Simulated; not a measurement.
# Ni2, PBE: a self-consistent calculation at fixed positions

Program: an electronic-structure code (development build), plane waves with its own PAW datasets. The system is an isolated atom, molecule or cluster in a periodic box.

## Input

Lengths are in Å, energies in eV and positions fractional. Keys for the starting density, mixing and convergence are left out.

```yaml
crystal:
  lattice:
    - [7.056508, 0.0, 0.0]
    - [0.0, 9.063282, 0.0]
    - [0.0, 0.0, 11.703636]
  atoms:
    - { symbol: Ni, position: [0.442515, 0.539132, 0.079759] }
    - { symbol: Ni, position: [0.582764, 0.514321, 0.283494] }
kpoints:
  mp_grid: { grid: [1, 1, 1], shift: [0.0, 0.0, 0.0] }
magnetization:
  spin_polarized: false
scf:
  occupations: { method: fermi_dirac }
  lower_state_search: "off"
hamiltonian:
  pseudopotentials: { kind: paw }
  xc: pbe
basis:
  ecutwfc: 420
```

## Result

- Free energy: -11671.8207 eV per cell, -5835.9104 eV per atom (its zero depends on the PAW datasets)
- Energy extrapolated to zero smearing: -11671.5430 eV per cell
- Valence electrons: 36
- k-points at the start of the run: 1
- Spin: not polarised

Electrons near each atom are the smooth valence density's integral over a sphere (radii in Å: Ni 1.38). The spheres may overlap, only waves up to 11 Å⁻¹ are summed, and the values aren't ionic charges.

| Atom | Electrons |
|---|---|
| Ni 1 | 16.89 |
| Ni 2 | 16.89 |

Long-wave Fourier components of the smooth valence density, as its integral over the cell times exp(-iG·r), in electrons:

| h k l | d, Å | Re | Im |
|---|---|---|---|
| 0 0 1 | 11.704 | 11.8 | -25.8 |
| 0 1 0 | 9.063 | -34.0 | 5.77 |
| 0 1 1 | 7.166 | -7.44 | 27.8 |
| 0 1 -1 | 7.166 | -14.4 | -21.2 |
| 1 0 0 | 7.056 | -30.5 | 2.43 |
| 1 0 1 | 6.043 | -5.45 | 14.9 |
| 1 0 -1 | 6.043 | -15.8 | -28.3 |
| 0 0 2 | 5.852 | -6.41 | -7.44 |
| 1 1 0 | 5.568 | 29.6 | -7.48 |
| 1 -1 0 | 5.568 | 28.3 | 2.51 |
| 1 1 1 | 5.028 | 3.16 | -17.2 |
| 1 1 -1 | 5.028 | 19.3 | 24.0 |
| 1 -1 1 | 5.028 | 6.49 | -11.4 |
| 1 -1 -1 | 5.028 | 10.6 | 29.9 |

This state isn't known to be the ground state.
